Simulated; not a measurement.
# Y2O3Co, PBEsol with spin-orbit coupling: a self-consistent calculation at fixed positions

Program: an electronic-structure code (development build), plane waves with its own PAW datasets. The cell is a known structure type with other elements put in, at an estimated volume. It was generated, and needn't be a real material.

## Input

Lengths are in Å, energies in eV and positions fractional. Keys for the starting density, mixing and convergence are left out.

```yaml
crystal:
  lattice:
    - [2.39276989, 2.45149684, 0.0]
    - [2.39276989, -2.45149684, 0.0]
    - [1.51429849, 0.0, -10.70701939]
  atoms:
    - { symbol: "Y", position: [0.433, 0.433, 0.728] }
    - { symbol: "Y", position: [0.567, 0.567, 0.272] }
    - { symbol: O, position: [0.0, 0.0, 0.657] }
    - { symbol: O, position: [0.0, 0.0, 0.343] }
    - { symbol: Co, position: [0.0, 0.0, 0.5], spin: 3, spin_axis: [-0.34759, -0.74864, 0.56455] }
    - { symbol: O, position: [0.5, 0.5, 0.5] }
kpoints:
  mp_grid: { grid: [5, 5, 2], shift: [0.5, 0.5, 0.0] }
magnetization:
  noncollinear: true
  spin_orbit: true
scf:
  occupations: { method: fermi_dirac }
hamiltonian:
  pseudopotentials: { kind: paw_fr }
  xc: pbesol
basis:
  ecutwfc: 420
```

## Result

- Free energy: -14368.4995 eV per cell, -2394.7499 eV per atom (its zero depends on the PAW datasets)
- Energy extrapolated to zero smearing: -14368.4045 eV per cell
- Valence electrons: 57
- k-points at the start of the run: 26
- Spin: spinor wavefunctions
- Total spin moment of the cell: about (-0.3, 0.0, 2.0) μB

Electrons near each atom are the smooth valence density's integral over a sphere (radii in Å: Y 1.40, O 0.95, Co 1.39). The spheres may overlap, only waves up to 11 Å⁻¹ are summed, and the values aren't ionic charges. The spin moments are the program's own, under a smooth weight round each atom that overlaps its neighbours', so an atom can show some of a neighbour's spin and they needn't add up to the total.

| Atom | Electrons | Spin moment (x, y, z), μB |
|---|---|---|
| Y 1 | 8.79 | 0.01, 0.00, -0.02 |
| Y 2 | 8.79 | 0.01, 0.00, -0.02 |
| O 3 | 5.72 | -0.04, 0.00, 0.23 |
| O 4 | 5.72 | -0.04, 0.00, 0.23 |
| Co 5 | 17.63 | -0.28, -0.02, 1.79 |
| O 6 | 5.50 | -0.03, 0.00, 0.21 |

Long-wave Fourier components of the smooth valence density, as its integral over the cell times exp(-iG·r), in electrons:

| h k l | d, Å | Re | Im |
|---|---|---|---|
| 0 0 1 | 10.707 | -31.7 | 0.00 |
| 0 0 2 | 5.354 | 0.74 | 0.00 |
| 0 0 3 | 3.569 | -3.44 | 0.00 |
| 1 0 0 | 3.407 | 7.27 | 0.00 |
| 0 1 0 | 3.407 | 7.27 | 0.00 |
| 1 0 1 | 3.346 | -7.35 | 0.00 |
| 0 1 1 | 3.346 | -7.35 | 0.00 |
| 1 0 -1 | 3.156 | -16.2 | 0.00 |
| 0 1 -1 | 3.156 | -16.2 | 0.00 |
| 1 0 2 | 3.015 | 12.4 | 0.00 |
| 0 1 2 | 3.015 | 12.4 | 0.00 |
| 0 1 -2 | 2.752 | 13.8 | 0.00 |
| 1 0 -2 | 2.752 | 13.8 | 0.00 |
| 0 0 4 | 2.677 | 18.2 | 0.00 |

This state isn't known to be the ground state.
